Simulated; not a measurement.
# GdSeF6CdPd, r2SCAN: a self-consistent calculation at fixed positions

Program: an electronic-structure code (development build), plane waves with its own PAW datasets. The cell is a stack of two films. It was generated, and needn't be a real material.

## Input

Lengths are in Å, energies in eV and positions fractional. Keys for the starting density, mixing and convergence are left out.

```yaml
crystal:
  lattice:
    - [4.575519, 0.064956, 0.069091]
    - [2.348384, 4.431891, 0.022896]
    - [0.131021, -0.023669, 8.976181]
  atoms:
    - { symbol: Gd, position: [0.887902, 0.890947, 0.076754] }
    - { symbol: Se, position: [0.556427, 0.581199, 0.20575] }
    - { symbol: F, position: [0.498444, 0.435908, 0.893153] }
    - { symbol: F, position: [0.937944, 0.524685, 0.68227] }
    - { symbol: F, position: [0.410291, 0.614656, 0.47395] }
    - { symbol: F, position: [0.505766, 0.073636, 0.577454] }
    - { symbol: F, position: [0.053979, 0.973853, 0.776763] }
    - { symbol: F, position: [0.965828, 0.148528, 0.364326] }
    - { symbol: Cd, position: [0.194821, 0.355084, 0.417553] }
    - { symbol: Pd, position: [0.508824, 0.749707, 0.733207] }
kpoints:
  mp_grid: { grid: [5, 4, 2], shift: [0.0, 0.0, 0.0] }
magnetization:
  spin_polarized: false
scf:
  occupations: { method: methfessel_paxton, width: 0.0181 }
hamiltonian:
  pseudopotentials: { kind: paw }
  xc: r2scan
basis:
  ecutwfc: 500
```

## Result

- Free energy: -34927.3686 eV per cell, -3492.7369 eV per atom (its zero depends on the PAW datasets)
- Energy extrapolated to zero smearing: -34927.3684 eV per cell
- Valence electrons: 114
- k-points at the start of the run: 22
- Spin: not polarised

Electrons near each atom are the smooth valence density's integral over a sphere (radii in Å: Gd 1.40, Se 1.40, F 0.96, Cd 1.40, Pd 1.40). The spheres may overlap, only waves up to 11 Å⁻¹ are summed, and the values aren't ionic charges.

| Atom | Electrons |
|---|---|
| Gd 1 | 15.61 |
| Se 2 | 14.91 |
| F 3 | 6.64 |
| F 4 | 6.77 |
| F 5 | 6.65 |
| F 6 | 6.70 |
| F 7 | 6.72 |
| F 8 | 6.77 |
| Cd 9 | 19.02 |
| Pd 10 | 17.65 |

Long-wave Fourier components of the smooth valence density, as its integral over the cell times exp(-iG·r), in electrons:

| h k l | d, Å | Re | Im |
|---|---|---|---|
| 0 0 1 | 8.973 | -13.2 | -0.49 |
| 0 0 2 | 4.487 | -9.43 | -0.56 |
| 0 1 0 | 4.398 | -12.2 | 12.1 |
| 1 1 0 | 4.105 | 6.17 | -8.10 |
| 1 0 0 | 4.011 | -10.5 | -2.79 |
| 0 1 -1 | 3.958 | 22.1 | 9.39 |
| 0 1 1 | 3.940 | -1.82 | 25.8 |
| 1 1 1 | 3.767 | 28.6 | 3.49 |
| 1 0 1 | 3.702 | 2.52 | 12.8 |
| 1 1 -1 | 3.699 | 12.0 | 13.8 |
| 1 0 -1 | 3.623 | 2.02 | 29.2 |
| 0 1 -2 | 3.150 | -19.8 | -6.79 |
| 0 1 2 | 3.131 | 28.7 | -27.2 |
| 1 1 2 | 3.065 | -7.87 | 34.3 |

This state isn't known to be the ground state.
